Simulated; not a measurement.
# Ni5Nd, PBE: a self-consistent calculation at fixed positions

Program: an electronic-structure code (development build), plane waves with its own PAW datasets. The cell matches entry 1538619 of the Crystallography Open Database, at 1.026 times its volume per atom.

## Input

Lengths are in Å, energies in eV and positions fractional. Keys for the starting density, mixing and convergence are left out.

```yaml
crystal:
  lattice:
    - [5.002964, 0.0, 0.0]
    - [-2.501482, 4.332698, 0.0]
    - [0.0, 0.0, 4.064909]
  atoms:
    - { symbol: Ni, position: [0.3333, 0.6667, 0.0] }
    - { symbol: Ni, position: [0.6666, 0.3333, 0.0] }
    - { symbol: Ni, position: [0.5, 0.0, 0.5] }
    - { symbol: Ni, position: [0.5, 0.5, 0.5] }
    - { symbol: Ni, position: [0.0, 0.5, 0.5] }
    - { symbol: Nd, position: [0.0, 0.0, 0.0] }
kpoints:
  mp_grid: { grid: [4, 4, 5], shift: [0.0, 0.0, 0.5] }
magnetization:
  spin_polarized: false
scf:
  occupations: { method: fermi_dirac }
  lower_state_search: "off"
hamiltonian:
  pseudopotentials: { kind: paw }
  xc: pbe
basis:
  ecutwfc: 420
```

## Result

- Free energy: -36529.8776 eV per cell, -6088.3129 eV per atom (its zero depends on the PAW datasets)
- Energy extrapolated to zero smearing: -36529.4954 eV per cell
- Valence electrons: 104
- k-points at the start of the run: 21
- Spin: not polarised

Electrons near each atom are the smooth valence density's integral over a sphere (radii in Å: Ni 1.38, Nd 1.40). The spheres may overlap, only waves up to 11 Å⁻¹ are summed, and the values aren't ionic charges.

| Atom | Electrons |
|---|---|
| Ni 1 | 17.74 |
| Ni 2 | 17.74 |
| Ni 3 | 17.79 |
| Ni 4 | 17.79 |
| Ni 5 | 17.79 |
| Nd 6 | 11.54 |

Long-wave Fourier components of the smooth valence density, as its integral over the cell times exp(-iG·r), in electrons:

| h k l | d, Å | Re | Im |
|---|---|---|---|
| 0 1 0 | 4.333 | -21.8 | 0.00 |
| 1 0 0 | 4.333 | -21.8 | 0.00 |
| 1 -1 0 | 4.333 | -21.8 | 0.00 |
| 0 0 1 | 4.065 | -6.35 | 0.00 |
| 0 1 1 | 2.965 | 6.43 | 0.00 |
| 0 1 -1 | 2.965 | 6.43 | 0.00 |
| 1 0 1 | 2.965 | 6.42 | 0.00 |
| 1 0 -1 | 2.965 | 6.42 | 0.00 |
| 1 -1 1 | 2.965 | 6.42 | 0.00 |
| 1 -1 -1 | 2.965 | 6.42 | 0.00 |
| 1 1 0 | 2.502 | 17.2 | 0.01 |
| 1 -2 0 | 2.502 | 17.2 | 0.01 |
| 2 -1 0 | 2.502 | 17.2 | 0.02 |
| 0 2 0 | 2.166 | 26.0 | 0.00 |

This state isn't known to be the ground state.
